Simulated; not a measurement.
# Br8W2, r2SCAN +U: a self-consistent calculation at fixed positions

Program: an electronic-structure code (development build), plane waves with its own PAW datasets. The cell is a known structure type with other elements put in, at an estimated volume. It was generated, and needn't be a real material.

## Input

Lengths are in Å, energies in eV and positions fractional. Keys for the starting density, mixing and convergence are left out.

```yaml
crystal:
  lattice:
    - [-4.270049, 4.270049, 3.813327]
    - [4.270049, -4.270049, 3.813327]
    - [4.270049, 4.270049, -3.813327]
  atoms:
    - { symbol: Br, position: [0.352, 0.795, 0.557] }
    - { symbol: Br, position: [0.795, 0.738, 0.443] }
    - { symbol: Br, position: [0.738, 0.795, 0.943] }
    - { symbol: Br, position: [0.795, 0.352, 0.057] }
    - { symbol: Br, position: [0.648, 0.205, 0.443] }
    - { symbol: Br, position: [0.205, 0.648, 0.943] }
    - { symbol: Br, position: [0.262, 0.205, 0.057] }
    - { symbol: Br, position: [0.205, 0.262, 0.557] }
    - { symbol: W, position: [0.125, 0.875, 0.25] }
    - { symbol: W, position: [0.875, 0.125, 0.75] }
kpoints:
  mp_grid: { grid: [3, 3, 3], shift: [0.5, 0.5, 0.5] }
magnetization:
  spin_polarized: false
scf:
  occupations: { method: fermi_dirac }
  lower_state_search: "off"
hamiltonian:
  pseudopotentials: { kind: paw }
  xc: r2scan
  hubbard:
    projectors: all-electron-ortho-atomic
    sites: [{ species: Br, l: p, u_eff: 3.46 }]
basis:
  ecutwfc: 500
```

## Result

- Free energy: -43129.3697 eV per cell, -4312.9370 eV per atom (its zero depends on the PAW datasets)
- Energy extrapolated to zero smearing: -43129.1512 eV per cell
- Valence electrons: 84
- k-points at the start of the run: 6
- Spin: not polarised

Electrons near each atom are the smooth valence density's integral over a sphere (radii in Å: Br 1.40, W 1.40). The spheres may overlap, only waves up to 11 Å⁻¹ are summed, and the values aren't ionic charges.

| Atom | Electrons |
|---|---|
| Br 1 | 6.08 |
| Br 2 | 6.08 |
| Br 3 | 6.08 |
| Br 4 | 6.08 |
| Br 5 | 6.08 |
| Br 6 | 6.08 |
| Br 7 | 6.08 |
| Br 8 | 6.08 |
| W 9 | 11.69 |
| W 10 | 11.69 |

Eigenvalues of the Hubbard occupation matrices (for one spin):

- Br 1 4p: 0.80 0.89 0.96
- Br 2 4p: 0.80 0.89 0.96
- Br 3 4p: 0.80 0.89 0.96
- Br 4 4p: 0.80 0.89 0.96
- Br 5 4p: 0.80 0.89 0.96
- Br 6 4p: 0.80 0.89 0.96
- Br 7 4p: 0.80 0.89 0.96
- Br 8 4p: 0.80 0.89 0.96

Long-wave Fourier components of the smooth valence density, as its integral over the cell times exp(-iG·r), in electrons:

| h k l | d, Å | Re | Im |
|---|---|---|---|
| 0 1 0 | 5.689 | 14.5 | 0.00 |
| 0 1 -1 | 5.689 | -14.5 | 0.00 |
| 1 0 0 | 5.689 | 14.5 | 0.00 |
| 1 0 -1 | 5.689 | 14.5 | 0.00 |
| 1 -1 1 | 4.270 | -23.1 | 0.00 |
| 1 -1 -1 | 4.270 | 23.1 | 0.00 |
| 1 -2 0 | 3.415 | -3.75 | 0.00 |
| 1 -2 1 | 3.415 | -3.75 | 0.00 |
| 2 -1 0 | 3.415 | -3.75 | 0.00 |
| 0 1 1 | 3.415 | 3.75 | 0.00 |
| 0 1 -2 | 3.415 | -3.75 | 0.00 |
| 1 0 1 | 3.415 | -3.75 | 0.00 |
| 1 0 -2 | 3.415 | -3.75 | 0.00 |
| 2 -1 -1 | 3.415 | 3.75 | 0.00 |

This state isn't known to be the ground state.
